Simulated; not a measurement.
# CaO4, PBE: a self-consistent calculation at fixed positions

Program: an electronic-structure code (development build), plane waves with its own PAW datasets. The system is an isolated atom, molecule or cluster in a periodic box.

## Input

Lengths are in Å, energies in eV and positions fractional. Keys for the starting density, mixing and convergence are left out.

```yaml
crystal:
  lattice:
    - [10.132593, 0.0, 0.0]
    - [0.0, 10.221602, 0.0]
    - [0.0, 0.0, 10.661449]
  atoms:
    - { symbol: Ca, position: [0.56859093, 0.437195937, 0.503457761] }
    - { symbol: O, position: [0.354213343, 0.445349843, 0.480445972] }
    - { symbol: O, position: [0.637356085, 0.648871103, 0.496985773] }
    - { symbol: O, position: [0.645786657, 0.351128897, 0.336642763] }
    - { symbol: O, position: [0.617532503, 0.353746318, 0.663357237] }
kpoints:
  mp_grid: { grid: [1, 1, 1], shift: [0.0, 0.0, 0.0] }
magnetization:
  spin_polarized: false
scf:
  occupations: { method: fermi_dirac }
  lower_state_search: "off"
hamiltonian:
  pseudopotentials: { kind: paw }
  xc: pbe
basis:
  ecutwfc: 420
```

## Result

- Free energy: -4069.0582 eV per cell, -813.8116 eV per atom (its zero depends on the PAW datasets)
- Energy extrapolated to zero smearing: -4068.5752 eV per cell
- Valence electrons: 34
- k-points at the start of the run: 1
- Spin: not polarised

Electrons near each atom are the smooth valence density's integral over a sphere (radii in Å: Ca 1.40, O 0.95). The spheres may overlap, only waves up to 11 Å⁻¹ are summed, and the values aren't ionic charges.

| Atom | Electrons |
|---|---|
| Ca 1 | 8.95 |
| O 2 | 5.19 |
| O 3 | 5.17 |
| O 4 | 5.21 |
| O 5 | 5.27 |

Long-wave Fourier components of the smooth valence density, as its integral over the cell times exp(-iG·r), in electrons:

| h k l | d, Å | Re | Im |
|---|---|---|---|
| 0 0 1 | 10.661 | -27.0 | -0.65 |
| 0 1 0 | 10.222 | -24.5 | -10.2 |
| 1 0 0 | 10.133 | -23.6 | 12.2 |
| 0 1 1 | 7.378 | 20.1 | 5.80 |
| 0 1 -1 | 7.378 | 20.3 | 4.80 |
| 1 0 1 | 7.345 | 19.0 | -8.06 |
| 1 0 -1 | 7.345 | 18.9 | -7.41 |
| 1 1 0 | 7.196 | 20.3 | 0.74 |
| 1 -1 0 | 7.196 | 14.2 | -13.9 |
| 1 1 1 | 5.965 | -14.4 | -0.21 |
| 1 1 -1 | 5.965 | -14.0 | -0.07 |
| 1 -1 1 | 5.965 | -13.9 | 8.48 |
| 1 -1 -1 | 5.965 | -15.4 | 7.79 |
| 0 0 2 | 5.331 | 13.4 | 1.19 |

This state isn't known to be the ground state.
